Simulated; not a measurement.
# NC2H7, r2SCAN: a self-consistent calculation at fixed positions

Program: an electronic-structure code (development build), plane waves with its own PAW datasets. The system is an isolated atom, molecule or cluster in a periodic box.

## Input

Lengths are in Å, energies in eV and positions fractional. Keys for the starting density, mixing and convergence are left out.

```yaml
crystal:
  lattice:
    - [10.15802, 0.0, 0.0]
    - [0.0, 10.343156, 0.0]
    - [0.0, 0.0, 11.043658]
  atoms:
    - { symbol: "N", position: [0.470192992, 0.493563532, 0.364074422] }
    - { symbol: C, position: [0.524202167, 0.439976966, 0.48121231] }
    - { symbol: C, position: [0.523893624, 0.54980687, 0.569683746] }
    - { symbol: H, position: [0.373532772, 0.534006317, 0.388763615] }
    - { symbol: H, position: [0.524256922, 0.574562164, 0.343577587] }
    - { symbol: H, position: [0.460152997, 0.366846777, 0.515841053] }
    - { symbol: H, position: [0.626467228, 0.403814928, 0.463713521] }
    - { symbol: H, position: [0.420825054, 0.57127613, 0.60377054] }
    - { symbol: H, position: [0.572379669, 0.518456894, 0.656422413] }
    - { symbol: H, position: [0.569239766, 0.633153223, 0.540670111] }
kpoints:
  mp_grid: { grid: [1, 1, 1], shift: [0.0, 0.0, 0.0] }
magnetization:
  spin_polarized: false
scf:
  occupations: { method: fixed }
  lower_state_search: "off"
hamiltonian:
  pseudopotentials: { kind: paw }
  xc: r2scan
basis:
  ecutwfc: 500
```

## Result

- Free energy: -1000.9553 eV per cell, -100.0955 eV per atom (its zero depends on the PAW datasets)
- Valence electrons: 20
- k-points at the start of the run: 1
- Spin: not polarised

Electrons near each atom are the smooth valence density's integral over a sphere (radii in Å: N 1.02, C 1.06, H 0.66). The spheres may overlap, only waves up to 11 Å⁻¹ are summed, and the values aren't ionic charges.

| Atom | Electrons |
|---|---|
| N 1 | 5.33 |
| C 2 | 4.68 |
| C 3 | 4.68 |
| H 4 | 0.84 |
| H 5 | 0.96 |
| H 6 | 0.92 |
| H 7 | 0.85 |
| H 8 | 0.83 |
| H 9 | 0.85 |
| H 10 | 0.96 |

Long-wave Fourier components of the smooth valence density, as its integral over the cell times exp(-iG·r), in electrons:

| h k l | d, Å | Re | Im |
|---|---|---|---|
| 0 0 1 | 11.044 | -15.8 | -2.47 |
| 0 1 0 | 10.343 | -17.7 | 0.08 |
| 1 0 0 | 10.158 | -18.2 | 0.51 |
| 0 1 1 | 7.549 | 12.8 | 2.70 |
| 0 1 -1 | 7.549 | 14.9 | -2.24 |
| 1 0 1 | 7.476 | 13.1 | 1.55 |
| 1 0 -1 | 7.476 | 15.5 | -3.02 |
| 1 1 0 | 7.247 | 16.3 | -0.39 |
| 1 -1 0 | 7.247 | 16.0 | -0.21 |
| 1 1 1 | 6.059 | -10.7 | -2.13 |
| 1 1 -1 | 6.059 | -14.8 | 2.80 |
| 1 -1 1 | 6.059 | -12.2 | -1.39 |
| 1 -1 -1 | 6.059 | -12.7 | 2.82 |
| 0 0 2 | 5.522 | 6.83 | 2.27 |

This state isn't known to be the ground state.
